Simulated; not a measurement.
# Zn4Fe8C16, a composed functional: a self-consistent calculation at fixed positions

Program: an electronic-structure code (development build), plane waves with its own PAW datasets. The cell is disordered. It was generated, and needn't be a real material.

## Input

Lengths are in Å, energies in eV and positions fractional. Keys for the starting density, mixing and convergence are left out.

```yaml
crystal:
  lattice:
    - [6.592664, -1.118352, 0.411778]
    - [1.335458, 6.412012, 0.656711]
    - [0.442279, -1.22176, 7.370385]
  atoms:
    - { symbol: Zn, position: [0.920418, 0.062927, 0.367467] }
    - { symbol: Zn, position: [0.13235, 0.348686, 0.918266] }
    - { symbol: Zn, position: [0.972224, 0.418319, 0.241099] }
    - { symbol: Zn, position: [0.181316, 0.618962, 0.438819] }
    - { symbol: Fe, position: [0.168093, 0.823482, 0.970315] }
    - { symbol: Fe, position: [0.482531, 0.624363, 0.066278] }
    - { symbol: Fe, position: [0.678759, 0.270424, 0.080384] }
    - { symbol: Fe, position: [0.418832, 0.140179, 0.347619] }
    - { symbol: Fe, position: [0.904983, 0.832519, 0.660981] }
    - { symbol: Fe, position: [0.632602, 0.124659, 0.637328] }
    - { symbol: Fe, position: [0.559176, 0.682776, 0.587272] }
    - { symbol: Fe, position: [0.267259, 0.977672, 0.650481] }
    - { symbol: C, position: [0.75774, 0.396888, 0.490072] }
    - { symbol: C, position: [0.249117, 0.868191, 0.255545] }
    - { symbol: C, position: [0.931853, 0.488224, 0.69515] }
    - { symbol: C, position: [0.306239, 0.119926, 0.069558] }
    - { symbol: C, position: [0.765114, 0.913528, 0.118514] }
    - { symbol: C, position: [0.485136, 0.937875, 0.868128] }
    - { symbol: C, position: [0.491447, 0.478033, 0.345675] }
    - { symbol: C, position: [0.387733, 0.367571, 0.70085] }
    - { symbol: C, position: [0.980089, 0.104728, 0.073179] }
    - { symbol: C, position: [0.970968, 0.175146, 0.722731] }
    - { symbol: C, position: [0.237808, 0.615949, 0.721169] }
    - { symbol: C, position: [0.80229, 0.694796, 0.932975] }
    - { symbol: C, position: [0.960889, 0.755742, 0.228427] }
    - { symbol: C, position: [0.652087, 0.465567, 0.798547] }
    - { symbol: C, position: [0.110514, 0.294561, 0.474493] }
    - { symbol: C, position: [0.569695, 0.815015, 0.306215] }
kpoints:
  mp_grid: { grid: [3, 3, 3], shift: [0.0, 0.0, 0.5] }
magnetization:
  spin_polarized: false
scf:
  occupations: { method: fermi_dirac, width: 0.0336 }
  lower_state_search: "off"
hamiltonian:
  pseudopotentials: { kind: paw }
  xc:
    exchange: { pbe: { weight: 1.0, kappa: 0.875, mu: 0.1707 } }
    correlation: lda
basis:
  ecutwfc: 420
```

## Result

- Free energy: -53246.4154 eV per cell, -1901.6577 eV per atom (its zero depends on the PAW datasets)
- Energy extrapolated to zero smearing: -53246.3481 eV per cell
- Valence electrons: 240
- k-points at the start of the run: 14
- Spin: not polarised

Electrons near each atom are the smooth valence density's integral over a sphere (radii in Å: Zn 1.40, Fe 1.40, C 1.06). The spheres may overlap, only waves up to 11 Å⁻¹ are summed, and the values aren't ionic charges.

| Atom | Electrons |
|---|---|
| Zn 1 | 11.44 |
| Zn 2 | 11.38 |
| Zn 3 | 11.48 |
| Zn 4 | 11.49 |
| Fe 5 | 15.62 |
| Fe 6 | 15.40 |
| Fe 7 | 15.27 |
| Fe 8 | 15.46 |
| Fe 9 | 15.46 |
| Fe 10 | 15.52 |
| Fe 11 | 15.50 |
| Fe 12 | 15.41 |
| C 13 | 3.33 |
| C 14 | 3.37 |
| C 15 | 3.34 |
| C 16 | 3.28 |
| C 17 | 3.42 |
| C 18 | 3.27 |
| C 19 | 3.33 |
| C 20 | 3.35 |
| C 21 | 3.51 |
| C 22 | 3.32 |
| C 23 | 3.46 |
| C 24 | 3.29 |
| C 25 | 3.41 |
| C 26 | 3.35 |
| C 27 | 3.42 |
| C 28 | 3.31 |

Long-wave Fourier components of the smooth valence density, as its integral over the cell times exp(-iG·r), in electrons:

| h k l | d, Å | Re | Im |
|---|---|---|---|
| 0 0 1 | 7.392 | -11.6 | 4.79 |
| 1 0 0 | 6.619 | -5.35 | -6.60 |
| 0 1 0 | 6.566 | 12.9 | 5.29 |
| 1 0 1 | 5.341 | 5.83 | -3.85 |
| 0 1 -1 | 5.051 | 2.92 | -12.2 |
| 1 1 0 | 4.785 | 18.4 | -2.64 |
| 0 1 1 | 4.779 | -32.2 | 8.68 |
| 1 0 -1 | 4.604 | 3.00 | -4.14 |
| 1 -1 0 | 4.547 | -12.5 | -5.88 |
| 1 1 1 | 4.145 | 15.3 | -14.5 |
| 1 -1 1 | 4.142 | 4.03 | 8.12 |
| 1 1 -1 | 3.900 | 18.0 | -7.22 |
| 0 0 2 | 3.696 | 8.89 | -28.7 |
| 1 -1 -1 | 3.651 | -8.11 | -9.31 |

This state isn't known to be the ground state.
